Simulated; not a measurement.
# Mg2N3Be4, r2SCAN: a self-consistent calculation at fixed positions

Program: an electronic-structure code (development build), plane waves with its own PAW datasets. The cell is a crystal's, with a point defect. It was generated, and needn't be a real material.

## Input

Lengths are in Å, energies in eV and positions fractional. Keys for the starting density, mixing and convergence are left out.

```yaml
crystal:
  lattice:
    - [4.488868, 2.585033, 0.087695]
    - [-1.496626, 2.585615, -0.055819]
    - [0.123541, -0.039642, 5.14865]
  atoms:
    - { symbol: Mg, position: [0.998387, 0.962787, 0.979417] }
    - { symbol: Mg, position: [0.501052, 0.49201, 0.016883] }
    - { symbol: "N", position: [0.175958, 0.5022, 0.229266] }
    - { symbol: "N", position: [0.658681, 0.012991, 0.302573] }
    - { symbol: "N", position: [0.857772, 0.52383, 0.712389] }
    - { symbol: Be, position: [0.161753, 0.450466, 0.58724] }
    - { symbol: Be, position: [0.663156, 0.98848, 0.63067] }
    - { symbol: Be, position: [0.320771, 0.97292, 0.392863] }
    - { symbol: Be, position: [0.827507, 0.48596, 0.373629] }
kpoints:
  mp_grid: { grid: [4, 6, 4], shift: [0.5, 0.5, 0.5] }
magnetization:
  spin_polarized: false
scf:
  occupations: { method: gaussian, width: 0.1684 }
  lower_state_search: "off"
hamiltonian:
  pseudopotentials: { kind: paw }
  xc: r2scan
total_charge: -2
basis:
  ecutwfc: 500
```

## Result

- Free energy: -5363.6972 eV per cell, -595.9664 eV per atom (its zero depends on the PAW datasets)
- Energy extrapolated to zero smearing: -5363.6863 eV per cell
- Valence electrons: 45
- k-points at the start of the run: 48
- Spin: not polarised

Electrons near each atom are the smooth valence density's integral over a sphere (radii in Å: Mg 1.40, N 1.02, Be 1.31). The spheres may overlap, only waves up to 11 Å⁻¹ are summed, and the values aren't ionic charges.

| Atom | Electrons |
|---|---|
| Mg 1 | 9.71 |
| Mg 2 | 9.79 |
| N 3 | 5.16 |
| N 4 | 5.24 |
| N 5 | 5.23 |
| Be 6 | 3.21 |
| Be 7 | 3.24 |
| Be 8 | 3.17 |
| Be 9 | 3.57 |

Long-wave Fourier components of the smooth valence density, as its integral over the cell times exp(-iG·r), in electrons:

| h k l | d, Å | Re | Im |
|---|---|---|---|
| 1 0 0 | 5.178 | 2.25 | 3.10 |
| 0 0 1 | 5.144 | 11.1 | -3.91 |
| 1 0 1 | 3.712 | -3.28 | 2.46 |
| 1 0 -1 | 3.589 | 3.43 | -5.87 |
| 0 1 0 | 2.986 | -3.44 | 1.46 |
| 0 1 -1 | 2.625 | -0.03 | 2.39 |
| 2 0 0 | 2.589 | 8.62 | -2.23 |
| 1 -1 0 | 2.588 | 7.48 | 0.69 |
| 1 1 0 | 2.585 | 7.13 | 5.14 |
| 0 0 2 | 2.572 | 5.09 | -0.07 |
| 0 1 1 | 2.542 | -1.66 | 0.21 |
| 1 -1 1 | 2.359 | 19.7 | 0.15 |
| 2 0 1 | 2.345 | 6.59 | 2.33 |
| 1 0 2 | 2.335 | -2.82 | -0.71 |

This state isn't known to be the ground state.
